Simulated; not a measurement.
# Co2Cl4, PBE: a self-consistent calculation at fixed positions

Program: an electronic-structure code (development build), plane waves with its own PAW datasets. The cell is a known structure type with other elements put in, at an estimated volume. It was generated, and needn't be a real material.

## Input

Lengths are in Å, energies in eV and positions fractional. Keys for the starting density, mixing and convergence are left out.

```yaml
crystal:
  lattice:
    - [5.97423703, 0.0, 0.0]
    - [0.0, 5.97423703, 0.0]
    - [0.0, 0.0, 3.92717473]
  atoms:
    - { symbol: Co, position: [0.0, 0.0, 0.0], spin: 3.0 }
    - { symbol: Co, position: [0.5, 0.5, 0.5], spin: -3.0 }
    - { symbol: Cl, position: [0.304, 0.304, 0.0] }
    - { symbol: Cl, position: [0.696, 0.696, 0.0] }
    - { symbol: Cl, position: [0.804, 0.196, 0.5] }
    - { symbol: Cl, position: [0.196, 0.804, 0.5] }
kpoints:
  mp_grid: { grid: [3, 3, 5], shift: [0.5, 0.5, 0.5] }
magnetization:
  spin_polarized: true
scf:
  occupations: { method: fermi_dirac, width: 0.0836 }
hamiltonian:
  pseudopotentials: { kind: paw }
  xc: pbe
basis:
  ecutwfc: 420
```

## Result

- Free energy: -14572.9835 eV per cell, -2428.8306 eV per atom (its zero depends on the PAW datasets)
- Energy extrapolated to zero smearing: -14572.9696 eV per cell
- Valence electrons: 62
- k-points at the start of the run: 12
- Spin: collinear
- Total spin moment of the cell: about 0.0 μB

Electrons near each atom are the smooth valence density's integral over a sphere (radii in Å: Co 1.39, Cl 1.28). The spheres may overlap, only waves up to 11 Å⁻¹ are summed, and the values aren't ionic charges. The spin moments are the program's own, from other spheres that don't overlap.

| Atom | Electrons | Spin moment, μB |
|---|---|---|
| Co 1 | 15.83 | 2.51 |
| Co 2 | 15.83 | -2.51 |
| Cl 3 | 6.18 | -0.04 |
| Cl 4 | 6.18 | -0.04 |
| Cl 5 | 6.18 | 0.04 |
| Cl 6 | 6.18 | 0.04 |

Long-wave Fourier components of the smooth valence density, as its integral over the cell times exp(-iG·r), in electrons:

| h k l | d, Å | Re | Im |
|---|---|---|---|
| 1 1 0 | 4.224 | 30.4 | 0.00 |
| 1 -1 0 | 4.224 | 30.4 | 0.00 |
| 0 1 1 | 3.282 | 20.6 | 0.00 |
| 0 1 -1 | 3.282 | 20.6 | 0.00 |
| 1 0 1 | 3.282 | 20.6 | 0.00 |
| 1 0 -1 | 3.282 | 20.6 | 0.00 |
| 0 2 0 | 2.987 | 14.1 | 0.00 |
| 2 0 0 | 2.987 | 14.1 | 0.00 |
| 1 1 1 | 2.876 | -11.6 | 0.00 |
| 1 1 -1 | 2.876 | -11.6 | 0.00 |
| 1 -1 1 | 2.876 | 11.6 | 0.00 |
| 1 -1 -1 | 2.876 | 11.6 | 0.00 |
| 1 2 0 | 2.672 | 6.89 | 0.00 |
| 1 -2 0 | 2.672 | -6.89 | 0.00 |

This state isn't known to be the ground state.
